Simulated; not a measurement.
# Ba2Hg, PBE: a self-consistent calculation at fixed positions

Program: an electronic-structure code (development build), plane waves with its own PAW datasets. The cell is a slab in vacuum. It was generated, and needn't be a real material.

## Input

Lengths are in Å, energies in eV and positions fractional. Keys for the starting density, mixing and convergence are left out.

```yaml
crystal:
  lattice:
    - [4.130506, 0.0, 0.0]
    - [-2.073386, -7.742071, 0.0]
    - [0.0, 0.0, 14.318219]
  atoms:
    - { symbol: Ba, position: [0.655943, 0.319691, 0.05024] }
    - { symbol: Ba, position: [0.373067, 0.825634, 0.130616] }
    - { symbol: Hg, position: [0.060298, 0.103299, 0.229652] }
kpoints:
  mp_grid: { grid: [5, 3, 1], shift: [0.0, 0.0, 0.0] }
magnetization:
  spin_polarized: false
scf:
  occupations: { method: fermi_dirac }
  lower_state_search: "off"
hamiltonian:
  pseudopotentials: { kind: paw }
  xc: pbe
basis:
  ecutwfc: 420
```

## Result

- Free energy: -25711.6235 eV per cell, -8570.5412 eV per atom (its zero depends on the PAW datasets)
- Energy extrapolated to zero smearing: -25711.5423 eV per cell
- Valence electrons: 40
- k-points at the start of the run: 8
- Spin: not polarised

Electrons near each atom are the smooth valence density's integral over a sphere (radii in Å: Ba 1.40, Hg 1.40). The spheres may overlap, only waves up to 11 Å⁻¹ are summed, and the values aren't ionic charges.

| Atom | Electrons |
|---|---|
| Ba 1 | 7.32 |
| Ba 2 | 7.35 |
| Hg 3 | 18.54 |

Long-wave Fourier components of the smooth valence density, as its integral over the cell times exp(-iG·r), in electrons:

| h k l | d, Å | Re | Im |
|---|---|---|---|
| 0 0 1 | 14.318 | 17.8 | -29.3 |
| 0 1 0 | 7.742 | 15.1 | -11.3 |
| 0 0 2 | 7.159 | -11.8 | -17.3 |
| 0 1 1 | 6.810 | -6.91 | -19.2 |
| 0 1 -1 | 6.810 | 9.34 | 12.6 |
| 0 1 2 | 5.256 | -15.9 | -0.06 |
| 0 1 -2 | 5.256 | -15.2 | 9.51 |
| 0 0 3 | 4.773 | -7.33 | 6.12 |
| 0 1 3 | 4.063 | -0.18 | 8.63 |
| 0 1 -3 | 4.063 | -15.4 | -14.6 |
| 1 -1 0 | 3.992 | 7.33 | 1.23 |
| 1 0 0 | 3.990 | 7.84 | -5.02 |
| 0 2 0 | 3.871 | -1.81 | -6.64 |
| 1 -1 1 | 3.845 | 0.08 | -12.4 |

This state isn't known to be the ground state.
